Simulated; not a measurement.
# Zr2SeN2, a composed functional: a self-consistent calculation at fixed positions

Program: an electronic-structure code (development build), plane waves with its own PAW datasets. The cell is a known structure type with other elements put in, at an estimated volume. It was generated, and needn't be a real material.

## Input

Lengths are in Å, energies in eV and positions fractional. Keys for the starting density, mixing and convergence are left out.

```yaml
crystal:
  lattice:
    - [1.87183, 3.242104, 0.0]
    - [-1.87183, 3.242104, 0.0]
    - [0.0, 0.0, 6.658627]
  atoms:
    - { symbol: Zr, position: [0.6667, 0.6666, 0.2793] }
    - { symbol: Zr, position: [0.3333, 0.3334, 0.7207] }
    - { symbol: Se, position: [0.0, 0.0, 0.0] }
    - { symbol: "N", position: [0.6667, 0.6666, 0.6287] }
    - { symbol: "N", position: [0.3333, 0.3334, 0.3713] }
kpoints:
  mp_grid: { grid: [6, 6, 3], shift: [0.0, 0.0, 0.0] }
magnetization:
  spin_polarized: false
scf:
  occupations: { method: tetrahedron }
  lower_state_search: "off"
hamiltonian:
  pseudopotentials: { kind: paw }
  xc: { exchange: { pbe: 0.78, rpw86: 0.22 }, correlation: pbesol }
basis:
  ecutwfc: 420
```

## Result

- Free energy: -14662.2582 eV per cell, -2932.4516 eV per atom (its zero depends on the PAW datasets)
- Valence electrons: 50
- k-points at the start of the run: 34
- Spin: not polarised

Electrons near each atom are the smooth valence density's integral over a sphere (radii in Å: Zr 1.40, Se 1.40, N 1.02). The spheres may overlap, only waves up to 11 Å⁻¹ are summed, and the values aren't ionic charges.

| Atom | Electrons |
|---|---|
| Zr 1 | 10.00 |
| Zr 2 | 10.00 |
| Se 3 | 15.31 |
| N 4 | 4.86 |
| N 5 | 4.86 |

Long-wave Fourier components of the smooth valence density, as its integral over the cell times exp(-iG·r), in electrons:

| h k l | d, Å | Re | Im |
|---|---|---|---|
| 0 0 1 | 6.659 | 4.43 | 0.00 |
| 0 0 2 | 3.329 | -0.93 | 0.00 |
| 0 1 0 | 3.242 | 1.34 | 0.00 |
| 1 0 0 | 3.242 | 1.35 | 0.00 |
| 1 1 0 | 3.242 | 1.35 | 0.00 |
| 0 1 1 | 2.915 | 19.5 | 0.00 |
| 0 1 -1 | 2.915 | 8.86 | 0.00 |
| 1 0 1 | 2.915 | 19.5 | 0.00 |
| 1 0 -1 | 2.915 | 8.86 | 0.00 |
| 1 1 1 | 2.915 | 8.86 | 0.00 |
| 1 1 -1 | 2.915 | 19.5 | 0.00 |
| 0 1 2 | 2.323 | 15.0 | 0.00 |
| 0 1 -2 | 2.323 | 11.1 | 0.00 |
| 1 0 2 | 2.323 | 15.0 | 0.00 |

This state isn't known to be the ground state.
